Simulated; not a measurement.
# SrAu2Si2, PBEsol: a self-consistent calculation at fixed positions

Program: an electronic-structure code (development build), plane waves with its own PAW datasets. The cell is a known structure type with other elements put in, then strained and with its atoms displaced. It was generated, and needn't be a real material.

## Input

Lengths are in Å, energies in eV and positions fractional. Keys for the starting density, mixing and convergence are left out.

```yaml
crystal:
  lattice:
    - [0.044447, 4.419245, 0.026417]
    - [4.441922, 0.044447, 0.094285]
    - [2.13384, 2.201209, -5.18506]
  atoms:
    - { symbol: Sr, position: [0.999282, 0.9972, 0.99836] }
    - { symbol: Au, position: [0.708547, 0.231959, 0.499718] }
    - { symbol: Au, position: [0.175401, 0.835336, 0.466458] }
    - { symbol: Si, position: [0.343271, 0.398602, 0.317556] }
    - { symbol: Si, position: [0.585817, 0.639639, 0.72973] }
kpoints:
  mp_grid: { grid: [5, 4, 4], shift: [0.5, 0.5, 0.0] }
magnetization:
  spin_polarized: false
scf:
  occupations: { method: fermi_dirac }
  lower_state_search: "off"
hamiltonian:
  pseudopotentials: { kind: paw }
  xc: pbesol
basis:
  ecutwfc: 420
```

## Result

- Free energy: -30751.0399 eV per cell, -6150.2080 eV per atom (its zero depends on the PAW datasets)
- Energy extrapolated to zero smearing: -30751.0084 eV per cell
- Valence electrons: 56
- k-points at the start of the run: 40
- Spin: not polarised

Electrons near each atom are the smooth valence density's integral over a sphere (radii in Å: Sr 1.40, Au 1.40, Si 1.40). The spheres may overlap, only waves up to 11 Å⁻¹ are summed, and the values aren't ionic charges.

| Atom | Electrons |
|---|---|
| Sr 1 | 8.05 |
| Au 2 | 18.19 |
| Au 3 | 18.17 |
| Si 4 | 3.75 |
| Si 5 | 3.31 |

Long-wave Fourier components of the smooth valence density, as its integral over the cell times exp(-iG·r), in electrons:

| h k l | d, Å | Re | Im |
|---|---|---|---|
| 0 0 1 | 5.242 | -25.7 | -3.12 |
| 0 1 0 | 4.150 | 12.4 | -1.47 |
| 1 0 0 | 4.088 | 6.19 | 0.41 |
| 1 0 1 | 4.055 | -0.95 | -2.77 |
| 0 1 1 | 4.027 | -1.81 | 1.32 |
| 1 1 1 | 3.163 | -16.3 | -6.23 |
| 1 -1 0 | 3.101 | -11.4 | -11.3 |
| 0 1 -1 | 2.803 | -3.02 | 2.94 |
| 1 0 -1 | 2.756 | 5.37 | 0.47 |
| 1 1 0 | 2.754 | 25.0 | 3.36 |
| 1 0 2 | 2.726 | 11.0 | 3.55 |
| 1 -1 1 | 2.694 | 17.7 | 11.4 |
| 0 1 2 | 2.691 | 7.60 | -0.42 |
| 1 1 2 | 2.664 | 22.5 | 7.80 |

This state isn't known to be the ground state.
